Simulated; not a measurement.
# CaSn3, PBEsol: a self-consistent calculation at fixed positions

Program: an electronic-structure code (development build), plane waves with its own PAW datasets. The cell is a known structure type with other elements put in, at an estimated volume. It was generated, and needn't be a real material.

## Input

Lengths are in Å, energies in eV and positions fractional. Keys for the starting density, mixing and convergence are left out.

```yaml
crystal:
  lattice:
    - [4.651495, 0.0, 0.0]
    - [0.0, 4.651495, 0.0]
    - [0.0, 0.0, 4.651495]
  atoms:
    - { symbol: Ca, position: [0.0, 0.0, 0.0] }
    - { symbol: Sn, position: [0.0, 0.5, 0.5] }
    - { symbol: Sn, position: [0.5, 0.0, 0.5] }
    - { symbol: Sn, position: [0.5, 0.5, 0.0] }
kpoints:
  mp_grid: { grid: [4, 4, 4], shift: [0.5, 0.5, 0.5] }
magnetization:
  spin_polarized: false
scf:
  occupations: { method: gaussian, width: 0.0467 }
  lower_state_search: "off"
hamiltonian:
  pseudopotentials: { kind: paw }
  xc: pbesol
basis:
  ecutwfc: 420
```

## Result

- Free energy: -19644.9167 eV per cell, -4911.2292 eV per atom (its zero depends on the PAW datasets)
- Energy extrapolated to zero smearing: -19644.9134 eV per cell
- Valence electrons: 52
- k-points at the start of the run: 4
- Spin: not polarised

Electrons near each atom are the smooth valence density's integral over a sphere (radii in Å: Ca 1.40, Sn 1.40). The spheres may overlap, only waves up to 11 Å⁻¹ are summed, and the values aren't ionic charges.

| Atom | Electrons |
|---|---|
| Ca 1 | 8.53 |
| Sn 2 | 12.23 |
| Sn 3 | 12.23 |
| Sn 4 | 12.23 |

Long-wave Fourier components of the smooth valence density, as its integral over the cell times exp(-iG·r), in electrons:

| h k l | d, Å | Re | Im |
|---|---|---|---|
| 0 0 1 | 4.652 | -3.35 | 0.00 |
| 0 1 0 | 4.652 | -3.35 | 0.00 |
| 1 0 0 | 4.652 | -3.35 | 0.00 |
| 0 1 1 | 3.289 | -2.81 | 0.00 |
| 0 1 -1 | 3.289 | -2.81 | 0.00 |
| 1 0 1 | 3.289 | -2.81 | 0.00 |
| 1 0 -1 | 3.289 | -2.81 | 0.00 |
| 1 1 0 | 3.289 | -2.81 | 0.00 |
| 1 -1 0 | 3.289 | -2.81 | 0.00 |
| 1 1 1 | 2.686 | 27.0 | 0.00 |
| 1 1 -1 | 2.686 | 27.0 | 0.00 |
| 1 -1 1 | 2.686 | 27.0 | 0.00 |
| 1 -1 -1 | 2.686 | 27.0 | 0.00 |
| 0 0 2 | 2.326 | 23.2 | 0.00 |

This state isn't known to be the ground state.
